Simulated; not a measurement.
# HgO4H2, r2SCANh: a self-consistent calculation at fixed positions

Program: an electronic-structure code (development build), plane waves with its own PAW datasets. The system is an isolated atom, molecule or cluster in a periodic box.

## Input

Lengths are in Å, energies in eV and positions fractional. Keys for the starting density, mixing and convergence are left out.

```yaml
crystal:
  lattice:
    - [15.323985, 0.0, 0.0]
    - [0.0, 15.323985, 0.0]
    - [0.0, 0.0, 15.323985]
  atoms:
    - { symbol: Hg, position: [0.5, 0.5, 0.5] }
    - { symbol: O, position: [0.57232457, 0.57232457, 0.57232457] }
    - { symbol: H, position: [0.564327637, 0.564327637, 0.634660224] }
    - { symbol: O, position: [0.57232457, 0.42767543, 0.42767543] }
    - { symbol: H, position: [0.611216028, 0.388783972, 0.459116559] }
    - { symbol: O, position: [0.431783674, 0.568216326, 0.431783674] }
    - { symbol: O, position: [0.431783674, 0.431783674, 0.568216326] }
kpoints:
  mp_grid: { grid: [1, 1, 1], shift: [0, 0, 0] }
magnetization:
  spin_polarized: false
scf:
  occupations: { method: fermi_dirac }
hamiltonian:
  pseudopotentials: { kind: paw }
  xc: r2scanh
basis:
  ecutwfc: 500
```

## Result

- Free energy: -16115.1067 eV per cell, -2302.1581 eV per atom (its zero depends on the PAW datasets)
- Valence electrons: 46
- k-points at the start of the run: 1
- Spin: not polarised

Electrons near each atom are the smooth valence density's integral over a sphere (radii in Å: Hg 1.40, O 0.95, H 0.66). The spheres may overlap, only waves up to 11 Å⁻¹ are summed, and the values aren't ionic charges.

| Atom | Electrons |
|---|---|
| Hg 1 | 19.61 |
| O 2 | 5.82 |
| H 3 | 1.04 |
| O 4 | 5.83 |
| H 5 | 1.03 |
| O 6 | 5.49 |
| O 7 | 5.49 |

Long-wave Fourier components of the smooth valence density, as its integral over the cell times exp(-iG·r), in electrons:

| h k l | d, Å | Re | Im |
|---|---|---|---|
| 0 0 1 | 15.324 | -42.6 | 0.35 |
| 0 1 0 | 15.324 | -42.6 | -0.18 |
| 1 0 0 | 15.324 | -42.6 | 1.15 |
| 0 1 1 | 10.836 | 38.9 | -0.10 |
| 0 1 -1 | 10.836 | 40.2 | 0.58 |
| 1 0 1 | 10.836 | 39.5 | -1.26 |
| 1 0 -1 | 10.836 | 39.6 | -0.59 |
| 1 1 0 | 10.836 | 39.7 | -0.80 |
| 1 -1 0 | 10.836 | 39.4 | -1.02 |
| 1 1 1 | 8.847 | -36.4 | -1.16 |
| 1 1 -1 | 8.847 | -37.6 | 2.27 |
| 1 -1 1 | 8.847 | -37.1 | 3.26 |
| 1 -1 -1 | 8.847 | -36.2 | -1.48 |
| 0 0 2 | 7.662 | 33.5 | -0.38 |

This state isn't known to be the ground state.
